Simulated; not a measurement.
# AuF5Ni, PBE: a self-consistent calculation at fixed positions

Program: an electronic-structure code (development build), plane waves with its own PAW datasets. The cell is a known structure type with other elements put in, at an estimated volume. It was generated, and needn't be a real material.

## Input

Lengths are in Å, energies in eV and positions fractional. Keys for the starting density, mixing and convergence are left out.

```yaml
crystal:
  lattice:
    - [5.486556, 0.0, 0.0]
    - [0.031863, 4.934432, 0.0]
    - [-0.560152, -1.107281, 3.457977]
  atoms:
    - { symbol: Au, position: [0.0, 0.0, 0.0] }
    - { symbol: F, position: [0.1389, 0.2717, 0.8031] }
    - { symbol: F, position: [0.8611, 0.7283, 0.1969] }
    - { symbol: F, position: [0.5, 0.5, 0.5] }
    - { symbol: F, position: [0.686, 0.1416, 0.8871] }
    - { symbol: F, position: [0.314, 0.8584, 0.1129] }
    - { symbol: Ni, position: [0.5, 0.5, 0.0], spin: 2.0 }
kpoints:
  mp_grid: { grid: [4, 4, 5], shift: [0.0, 0.0, 0.0] }
magnetization:
  spin_polarized: true
scf:
  occupations: { method: fermi_dirac }
hamiltonian:
  pseudopotentials: { kind: paw }
  xc: pbe
total_charge: -2
basis:
  ecutwfc: 420
```

## Result

- Free energy: -23010.1958 eV per cell, -3287.1708 eV per atom (its zero depends on the PAW datasets)
- Energy extrapolated to zero smearing: -23010.1467 eV per cell
- Valence electrons: 74
- k-points at the start of the run: 42
- Spin: collinear
- Total spin moment of the cell: about 0.9 μB

Electrons near each atom are the smooth valence density's integral over a sphere (radii in Å: Au 1.40, F 0.96, Ni 1.38). The spheres may overlap, only waves up to 11 Å⁻¹ are summed, and the values aren't ionic charges. The spin moments are the program's own, from other spheres that don't overlap.

| Atom | Electrons | Spin moment, μB |
|---|---|---|
| Au 1 | 18.91 | -0.11 |
| F 2 | 6.82 | 0.00 |
| F 3 | 6.82 | 0.00 |
| F 4 | 6.84 | 0.04 |
| F 5 | 6.85 | 0.00 |
| F 6 | 6.85 | 0.00 |
| Ni 7 | 18.33 | 0.91 |

Long-wave Fourier components of the smooth valence density, as its integral over the cell times exp(-iG·r), in electrons:

| h k l | d, Å | Re | Im |
|---|---|---|---|
| 1 0 0 | 5.418 | -3.44 | 0.00 |
| 0 1 0 | 4.699 | -0.59 | 0.00 |
| 1 -1 0 | 3.626 | 30.7 | 0.00 |
| 1 1 0 | 3.478 | 28.9 | 0.00 |
| 0 0 1 | 3.458 | 34.3 | 0.00 |
| 0 1 -1 | 3.308 | -7.41 | 0.00 |
| 1 0 -1 | 3.149 | 1.47 | 0.00 |
| 1 1 -1 | 2.990 | 21.5 | 0.00 |
| 1 0 1 | 2.726 | 3.27 | 0.00 |
| 2 0 0 | 2.709 | 19.9 | 0.00 |
| 1 -1 1 | 2.682 | 4.08 | 0.00 |
| 0 1 1 | 2.451 | 20.0 | 0.00 |
| 2 -1 0 | 2.391 | 3.24 | 0.00 |
| 1 -1 -1 | 2.355 | 19.7 | 0.00 |

This state isn't known to be the ground state.
